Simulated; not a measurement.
# Ag2As4Ce3B6, PBE: a self-consistent calculation at fixed positions

Program: an electronic-structure code (development build), plane waves with its own PAW datasets. The cell is a stack of two films. It was generated, and needn't be a real material.

## Input

Lengths are in Å, energies in eV and positions fractional. Keys for the starting density, mixing and convergence are left out.

```yaml
crystal:
  lattice:
    - [4.113482, -0.04741, 0.028137]
    - [-0.04741, 4.083612, 0.058358]
    - [0.103589, 0.214852, 15.312652]
  atoms:
    - { symbol: Ag, position: [0.659042, 0.376315, 0.411796] }
    - { symbol: Ag, position: [0.115383, 0.820485, 0.411539] }
    - { symbol: As, position: [0.05906, 0.347976, 0.530653] }
    - { symbol: As, position: [0.600207, 0.904913, 0.298573] }
    - { symbol: Ce, position: [0.152099, 0.346972, 0.2462] }
    - { symbol: Ce, position: [0.63296, 0.817454, 0.612925] }
    - { symbol: As, position: [0.602708, 0.311713, 0.079033] }
    - { symbol: As, position: [0.083136, 0.846235, 0.084926] }
    - { symbol: Ce, position: [0.13861, 0.124032, 0.876754] }
    - { symbol: B, position: [0.638244, 0.658444, 0.831696] }
    - { symbol: B, position: [0.684285, 0.678979, 0.940945] }
    - { symbol: B, position: [0.916312, 0.651325, 0.766091] }
    - { symbol: B, position: [0.350624, 0.672225, 0.746211] }
    - { symbol: B, position: [0.590967, 0.99791, 0.75035] }
    - { symbol: B, position: [0.663464, 0.363236, 0.760147] }
kpoints:
  mp_grid: { grid: [5, 5, 2], shift: [0.0, 0.0, 0.5] }
magnetization:
  spin_polarized: false
scf:
  occupations: { method: fermi_dirac }
  lower_state_search: "off"
hamiltonian:
  pseudopotentials: { kind: paw }
  xc: pbe
basis:
  ecutwfc: 420
```

## Result

- Free energy: -55269.7648 eV per cell, -3684.6510 eV per atom (its zero depends on the PAW datasets)
- Energy extrapolated to zero smearing: -55269.5080 eV per cell
- Valence electrons: 152
- k-points at the start of the run: 25
- Spin: not polarised

Electrons near each atom are the smooth valence density's integral over a sphere (radii in Å: Ag 1.40, As 1.40, Ce 1.40, B 1.15). The spheres may overlap, only waves up to 11 Å⁻¹ are summed, and the values aren't ionic charges.

| Atom | Electrons |
|---|---|
| Ag 1 | 18.27 |
| Ag 2 | 18.23 |
| As 3 | 14.19 |
| As 4 | 14.27 |
| Ce 5 | 9.39 |
| Ce 6 | 9.51 |
| As 7 | 13.81 |
| As 8 | 13.81 |
| Ce 9 | 9.31 |
| B 10 | 3.79 |
| B 11 | 2.54 |
| B 12 | 3.61 |
| B 13 | 3.38 |
| B 14 | 3.64 |
| B 15 | 3.77 |

Long-wave Fourier components of the smooth valence density, as its integral over the cell times exp(-iG·r), in electrons:

| h k l | d, Å | Re | Im |
|---|---|---|---|
| 0 0 1 | 15.307 | -20.7 | -26.1 |
| 0 0 2 | 7.653 | 13.1 | 15.0 |
| 0 0 3 | 5.102 | -1.01 | -29.0 |
| 1 0 0 | 4.112 | 4.90 | 6.42 |
| 0 1 0 | 4.082 | 1.39 | 0.07 |
| 1 0 1 | 3.986 | -4.80 | -2.43 |
| 0 1 1 | 3.972 | 8.38 | -5.26 |
| 1 0 -1 | 3.958 | -4.58 | -5.44 |
| 0 1 -1 | 3.916 | 9.53 | 1.54 |
| 0 0 4 | 3.827 | -15.5 | -17.7 |
| 0 1 2 | 3.645 | -12.9 | -6.77 |
| 1 0 2 | 3.644 | 15.7 | -4.13 |
| 1 0 -2 | 3.601 | 17.2 | -2.08 |
| 0 1 -2 | 3.559 | -6.22 | -11.8 |

This state isn't known to be the ground state.
